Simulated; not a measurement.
# SrGaHSi, PBE: a self-consistent calculation at fixed positions

Program: an electronic-structure code (development build), plane waves with its own PAW datasets. The cell matches entry 4124020 of the Crystallography Open Database, at 0.978 times its volume per atom.

## Input

Lengths are in Å, energies in eV and positions fractional. Keys for the starting density, mixing and convergence are left out.

```yaml
crystal:
  lattice:
    - [2.078588, 3.600219, 0.0]
    - [-2.078588, 3.600219, 0.0]
    - [0.0, 0.0, 4.965563]
  atoms:
    - { symbol: Sr, position: [0.0, 0.0, 0.0] }
    - { symbol: Ga, position: [0.6667, 0.6666, 0.5494] }
    - { symbol: H, position: [0.6667, 0.6666, 0.9031] }
    - { symbol: Si, position: [0.3333, 0.3334, 0.4444] }
kpoints:
  mp_grid: { grid: [5, 5, 4], shift: [0.0, 0.0, 0.0] }
magnetization:
  spin_polarized: false
scf:
  occupations: { method: gaussian, width: 0.1142 }
  lower_state_search: "off"
hamiltonian:
  pseudopotentials: { kind: paw }
  xc: pbe
basis:
  ecutwfc: 420
```

## Result

- Free energy: -7980.5463 eV per cell, -1995.1366 eV per atom (its zero depends on the PAW datasets)
- Energy extrapolated to zero smearing: -7980.5463 eV per cell
- Valence electrons: 28
- k-points at the start of the run: 33
- Spin: not polarised

Electrons near each atom are the smooth valence density's integral over a sphere (radii in Å: Sr 1.40, Ga 1.40, H 0.66, Si 1.40). The spheres may overlap, only waves up to 11 Å⁻¹ are summed, and the values aren't ionic charges.

| Atom | Electrons |
|---|---|
| Sr 1 | 8.06 |
| Ga 2 | 12.29 |
| H 3 | 0.69 |
| Si 4 | 3.40 |

Long-wave Fourier components of the smooth valence density, as its integral over the cell times exp(-iG·r), in electrons:

| h k l | d, Å | Re | Im |
|---|---|---|---|
| 0 0 1 | 4.966 | -5.16 | 3.00 |
| 0 1 0 | 3.600 | -0.69 | 7.79 |
| 1 0 0 | 3.600 | -0.68 | 7.80 |
| 1 1 0 | 3.600 | -0.68 | -7.80 |
| 0 1 1 | 2.915 | 5.85 | -7.43 |
| 0 1 -1 | 2.915 | 11.9 | -4.68 |
| 1 0 1 | 2.915 | 5.85 | -7.44 |
| 1 0 -1 | 2.915 | 11.9 | -4.68 |
| 1 1 1 | 2.915 | 11.9 | 4.68 |
| 1 1 -1 | 2.915 | 5.85 | 7.44 |
| 0 0 2 | 2.483 | 10.7 | -3.84 |
| 1 2 0 | 2.079 | 10.2 | 0.00 |
| 1 -1 0 | 2.079 | 10.2 | 0.00 |
| 2 1 0 | 2.079 | 10.2 | 0.00 |

This state isn't known to be the ground state.
